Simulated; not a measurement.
# Cu4Cr4Ba2, BLYP: a self-consistent calculation at fixed positions

Program: an electronic-structure code (development build), plane waves with its own PAW datasets. The cell is a known structure type with other elements put in, at an estimated volume. It was generated, and needn't be a real material.

## Input

Lengths are in Å, energies in eV and positions fractional. Keys for the starting density, mixing and convergence are left out.

```yaml
crystal:
  lattice:
    - [4.20113513, 0.0, 0.0]
    - [0.0, 4.20113513, 0.0]
    - [0.0, 0.0, 10.14901175]
  atoms:
    - { symbol: Cu, position: [0.0, 0.5, 0.866] }
    - { symbol: Cu, position: [0.5, 0.0, 0.134] }
    - { symbol: Cr, position: [0.0, 0.5, 0.614] }
    - { symbol: Cr, position: [0.5, 0.0, 0.386] }
    - { symbol: Ba, position: [0.0, 0.5, 0.248] }
    - { symbol: Ba, position: [0.5, 0.0, 0.752] }
    - { symbol: Cu, position: [0.0, 0.0, 0.5] }
    - { symbol: Cu, position: [0.5, 0.5, 0.5] }
    - { symbol: Cr, position: [0.0, 0.0, 0.0] }
    - { symbol: Cr, position: [0.5, 0.5, 0.0] }
kpoints:
  mp_grid: { grid: [4, 4, 2], shift: [0.0, 0.0, 0.0] }
magnetization:
  spin_polarized: false
scf:
  occupations: { method: fermi_dirac }
  lower_state_search: "off"
hamiltonian:
  pseudopotentials: { kind: paw }
  xc: blyp
basis:
  ecutwfc: 420
```

## Result

- Free energy: -52003.0441 eV per cell, -5200.3044 eV per atom (its zero depends on the PAW datasets)
- Energy extrapolated to zero smearing: -52002.6888 eV per cell
- Valence electrons: 152
- k-points at the start of the run: 12
- Spin: not polarised

Electrons near each atom are the smooth valence density's integral over a sphere (radii in Å: Cu 1.40, Cr 1.40, Ba 1.40). The spheres may overlap, only waves up to 11 Å⁻¹ are summed, and the values aren't ionic charges.

| Atom | Electrons |
|---|---|
| Cu 1 | 18.84 |
| Cu 2 | 18.84 |
| Cr 3 | 13.41 |
| Cr 4 | 13.41 |
| Ba 5 | 7.52 |
| Ba 6 | 7.52 |
| Cu 7 | 18.89 |
| Cu 8 | 18.89 |
| Cr 9 | 13.34 |
| Cr 10 | 13.34 |

Long-wave Fourier components of the smooth valence density, as its integral over the cell times exp(-iG·r), in electrons:

| h k l | d, Å | Re | Im |
|---|---|---|---|
| 0 0 1 | 10.149 | -5.52 | 0.00 |
| 0 0 2 | 5.074 | 44.5 | 0.00 |
| 0 1 1 | 3.882 | 0.00 | -28.0 |
| 0 1 -1 | 3.882 | 0.00 | 28.0 |
| 1 0 1 | 3.882 | 0.00 | 28.0 |
| 1 0 -1 | 3.882 | 0.00 | -28.0 |
| 0 0 3 | 3.383 | -24.8 | 0.00 |
| 0 1 2 | 3.236 | 0.00 | -10.3 |
| 0 1 -2 | 3.236 | 0.00 | 10.3 |
| 1 0 2 | 3.236 | 0.00 | 10.3 |
| 1 0 -2 | 3.236 | 0.00 | -10.3 |
| 1 1 0 | 2.971 | -6.78 | 0.00 |
| 1 -1 0 | 2.971 | -6.78 | 0.00 |
| 1 1 1 | 2.851 | -15.6 | 0.00 |

This state isn't known to be the ground state.
